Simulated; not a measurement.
# FeOs2S4, r2SCAN +U: a self-consistent calculation at fixed positions

Program: an electronic-structure code (development build), plane waves with its own PAW datasets. The cell is a slab in vacuum. It was generated, and needn't be a real material.

## Input

Lengths are in Å, energies in eV and positions fractional. Keys for the starting density, mixing and convergence are left out.

```yaml
crystal:
  lattice:
    - [3.54338, 0.0, 0.0]
    - [-2.032081, -11.924774, 0.0]
    - [0.0, 0.0, 19.59130312]
  atoms:
    - { symbol: Fe, position: [0.620984, 0.560049, 0.5617888], spin: 4.0 }
    - { symbol: Os, position: [0.260629, 0.83361, 0.56613402], spin: 2.0 }
    - { symbol: Os, position: [0.945943, 0.251922, 0.54274512], spin: 2.0 }
    - { symbol: S, position: [0.371393, 0.173008, 0.51517807], spin: 0.0 }
    - { symbol: S, position: [0.262182, 0.892228, 0.44789305], spin: 0.0 }
    - { symbol: S, position: [0.580424, 0.608597, 0.43386598], spin: 0.0 }
    - { symbol: S, position: [0.009133, 0.435962, 0.51858366], spin: 0.0 }
kpoints:
  mp_grid: { grid: [5, 2, 1], shift: [0.5, 0.5, 0.0] }
magnetization:
  spin_polarized: true
scf:
  occupations: { method: fermi_dirac, width: 0.0355 }
hamiltonian:
  pseudopotentials: { kind: paw }
  xc: r2scan
  hubbard:
    projectors: atomic
    sites: [{ species: Fe, l: d, u: 3.14, j: 0.87 }]
efield:
  axis: 3
  dipole_correction: true
basis:
  ecutwfc: 500
```

## Result

- Free energy: -30891.9849 eV per cell, -4413.1407 eV per atom (its zero depends on the PAW datasets)
- Energy extrapolated to zero smearing: -30891.9774 eV per cell
- Valence electrons: 72
- k-points at the start of the run: 5
- Spin: collinear
- Total spin moment of the cell: about 8.8 μB

Electrons near each atom are the smooth valence density's integral over a sphere (radii in Å: Fe 1.40, Os 1.40, S 1.32). The spheres may overlap, only waves up to 11 Å⁻¹ are summed, and the values aren't ionic charges. The spin moments are the program's own, from other spheres that don't overlap.

| Atom | Electrons | Spin moment, μB |
|---|---|---|
| Fe 1 | 14.93 | 3.29 |
| Os 2 | 14.16 | 1.94 |
| Os 3 | 15.29 | 0.34 |
| S 4 | 5.99 | 0.02 |
| S 5 | 4.96 | 0.07 |
| S 6 | 4.84 | 1.07 |
| S 7 | 5.41 | 0.12 |

Eigenvalues of the Hubbard occupation matrices (spin up; spin down):

- Fe 1 3d: 0.98 0.99 0.99 1.00 1.00; 0.03 0.05 0.11 0.50 0.94

Long-wave Fourier components of the smooth valence density, as its integral over the cell times exp(-iG·r), in electrons:

| h k l | d, Å | Re | Im |
|---|---|---|---|
| 0 0 1 | 19.591 | -66.9 | 13.4 |
| 0 1 0 | 11.925 | -9.51 | 3.51 |
| 0 1 1 | 10.186 | 8.81 | -4.43 |
| 0 1 -1 | 10.186 | 8.90 | 0.28 |
| 0 0 2 | 9.796 | 53.0 | -24.3 |
| 0 1 2 | 7.569 | -7.23 | 2.85 |
| 0 1 -2 | 7.569 | -6.78 | -6.26 |
| 0 0 3 | 6.530 | -34.0 | 30.9 |
| 0 2 0 | 5.962 | -7.31 | 1.80 |
| 0 1 3 | 5.728 | 5.38 | 0.19 |
| 0 1 -3 | 5.728 | 3.33 | 12.9 |
| 0 2 1 | 5.704 | 5.50 | -4.55 |
| 0 2 -1 | 5.704 | 8.53 | 1.33 |
| 0 2 2 | 5.093 | -3.82 | 6.37 |

This state isn't known to be the ground state.
